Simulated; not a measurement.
# OsMgBa2O6, PBE +U with spin-orbit coupling: a self-consistent calculation at fixed positions

Program: an electronic-structure code (development build), plane waves with its own PAW datasets. The cell is a known structure type with other elements put in, at an estimated volume. It was generated, and needn't be a real material.

## Input

Lengths are in Å, energies in eV and positions fractional. Keys for the starting density, mixing and convergence are left out.

```yaml
crystal:
  lattice:
    - [0.0, 4.03620004, 4.03620004]
    - [4.03620004, 0.0, 4.03620004]
    - [4.03620004, 4.03620004, 0.0]
  atoms:
    - { symbol: Os, position: [0.0, 0.0, 0.0] }
    - { symbol: Mg, position: [0.5, 0.5, 0.5] }
    - { symbol: Ba, position: [0.25, 0.25, 0.25] }
    - { symbol: Ba, position: [0.75, 0.75, 0.75] }
    - { symbol: O, position: [0.760145679, 0.239854321, 0.239854321] }
    - { symbol: O, position: [0.239854321, 0.760145679, 0.760145679] }
    - { symbol: O, position: [0.239854321, 0.760145679, 0.239854321] }
    - { symbol: O, position: [0.760145679, 0.239854321, 0.760145679] }
    - { symbol: O, position: [0.239854321, 0.239854321, 0.760145679] }
    - { symbol: O, position: [0.760145679, 0.760145679, 0.239854321] }
kpoints:
  mp_grid: { grid: [4, 4, 4], shift: [0.0, 0.0, 0.0] }
magnetization:
  noncollinear: true
  spin_orbit: true
scf:
  occupations: { method: fermi_dirac, width: 0.0476 }
hamiltonian:
  pseudopotentials: { kind: paw_fr }
  xc: pbe
  hubbard:
    projectors: all-electron-ortho-atomic
    sites: [{ species: Os, l: d, u: 4.14, j: 0.9 }]
basis:
  ecutwfc: 420
```

## Result

- Free energy: -28654.7455 eV per cell, -2865.4746 eV per atom (its zero depends on the PAW datasets)
- Energy extrapolated to zero smearing: -28654.7366 eV per cell
- Valence electrons: 82
- k-points at the start of the run: 36 (the crystal's symmetry wasn't imposed)
- Spin: spinor wavefunctions, with every site's spin moment under 0.01 μB

Electrons near each atom are the smooth valence density's integral over a sphere (radii in Å: Os 1.40, Mg 1.40, Ba 1.40, O 0.95). The spheres may overlap, only waves up to 11 Å⁻¹ are summed, and the values aren't ionic charges.

| Atom | Electrons |
|---|---|
| Os 1 | 15.72 |
| Mg 2 | 9.54 |
| Ba 3 | 7.41 |
| Ba 4 | 7.41 |
| O 5 | 5.72 |
| O 6 | 5.72 |
| O 7 | 5.72 |
| O 8 | 5.72 |
| O 9 | 5.72 |
| O 10 | 5.72 |

Eigenvalues of the Hubbard occupation matrices (spin and orbital together):

- Os 1 5d: 0.43 0.43 0.44 0.44 0.46 0.46 0.64 0.64 0.91 0.91

Long-wave Fourier components of the smooth valence density, as its integral over the cell times exp(-iG·r), in electrons:

| h k l | d, Å | Re | Im |
|---|---|---|---|
| 0 0 1 | 4.661 | 5.84 | 0.00 |
| 0 1 0 | 4.661 | 5.84 | 0.00 |
| 1 0 0 | 4.661 | 5.84 | 0.00 |
| 1 1 1 | 4.661 | 5.84 | 0.00 |
| 0 1 1 | 4.036 | 18.9 | 0.00 |
| 1 0 1 | 4.036 | 18.9 | 0.00 |
| 1 1 0 | 4.036 | 18.9 | 0.00 |
| 0 1 -1 | 2.854 | 13.0 | 0.00 |
| 1 0 -1 | 2.854 | 13.0 | 0.00 |
| 1 1 2 | 2.854 | 12.9 | 0.00 |
| 1 2 1 | 2.854 | 12.9 | 0.00 |
| 1 -1 0 | 2.854 | 13.0 | 0.00 |
| 2 1 1 | 2.854 | 12.9 | 0.00 |
| 0 1 2 | 2.434 | 0.02 | 0.00 |

A later search on this cell and these settings reached a state 39 meV per atom lower, so the state above isn't the ground state.
